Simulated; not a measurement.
# S6Ti, revPBE0: a self-consistent calculation at fixed positions

Program: an electronic-structure code (development build), plane waves with its own PAW datasets. The system is an isolated atom, molecule or cluster in a periodic box.

## Input

Lengths are in Å, energies in eV and positions fractional. Keys for the starting density, mixing and convergence are left out.

```yaml
crystal:
  lattice:
    - [10.956115, 0.0, 0.0]
    - [0.0, 10.285365, 0.0]
    - [0.0, 0.0, 10.886584]
  atoms:
    - { symbol: S, position: [0.496382318, 0.355563141, 0.664073071] }
    - { symbol: S, position: [0.333795025, 0.61488813, 0.585365435] }
    - { symbol: S, position: [0.363101204, 0.37614544, 0.38357192] }
    - { symbol: S, position: [0.624860489, 0.626406622, 0.616353628] }
    - { symbol: S, position: [0.506122915, 0.644436859, 0.335926929] }
    - { symbol: S, position: [0.666204975, 0.393848963, 0.423846757] }
    - { symbol: Ti, position: [0.501911512, 0.508864554, 0.494223978] }
kpoints:
  mp_grid: { grid: [1, 1, 1], shift: [0, 0, 0] }
magnetization:
  spin_polarized: false
scf:
  occupations: { method: fermi_dirac }
hamiltonian:
  pseudopotentials: { kind: paw }
  xc: revpbe0
basis:
  ecutwfc: 420
```

## Result

- Free energy: -7921.6051 eV per cell, -1131.6579 eV per atom (its zero depends on the PAW datasets)
- Valence electrons: 48
- k-points at the start of the run: 1
- Spin: not polarised

Electrons near each atom are the smooth valence density's integral over a sphere (radii in Å: S 1.32, Ti 1.40). The spheres may overlap, only waves up to 11 Å⁻¹ are summed, and the values aren't ionic charges.

| Atom | Electrons |
|---|---|
| S 1 | 4.87 |
| S 2 | 4.93 |
| S 3 | 4.92 |
| S 4 | 4.99 |
| S 5 | 5.02 |
| S 6 | 4.98 |
| Ti 7 | 11.48 |

Long-wave Fourier components of the smooth valence density, as its integral over the cell times exp(-iG·r), in electrons:

| h k l | d, Å | Re | Im |
|---|---|---|---|
| 1 0 0 | 10.956 | -35.9 | -0.08 |
| 0 0 1 | 10.887 | -35.2 | -0.15 |
| 0 1 0 | 10.285 | -34.7 | 0.92 |
| 1 0 1 | 7.722 | 25.7 | -0.01 |
| 1 0 -1 | 7.722 | 26.6 | -0.18 |
| 1 1 0 | 7.499 | 26.5 | -1.04 |
| 1 -1 0 | 7.499 | 26.1 | 0.87 |
| 0 1 1 | 7.476 | 25.4 | -0.43 |
| 0 1 -1 | 7.476 | 27.7 | -1.05 |
| 1 1 1 | 6.176 | -22.9 | 1.18 |
| 1 1 -1 | 6.176 | -19.3 | 0.81 |
| 1 -1 1 | 6.176 | -17.3 | -1.20 |
| 1 -1 -1 | 6.176 | -21.3 | 0.01 |
| 2 0 0 | 5.478 | 14.0 | -0.45 |

This state isn't known to be the ground state.
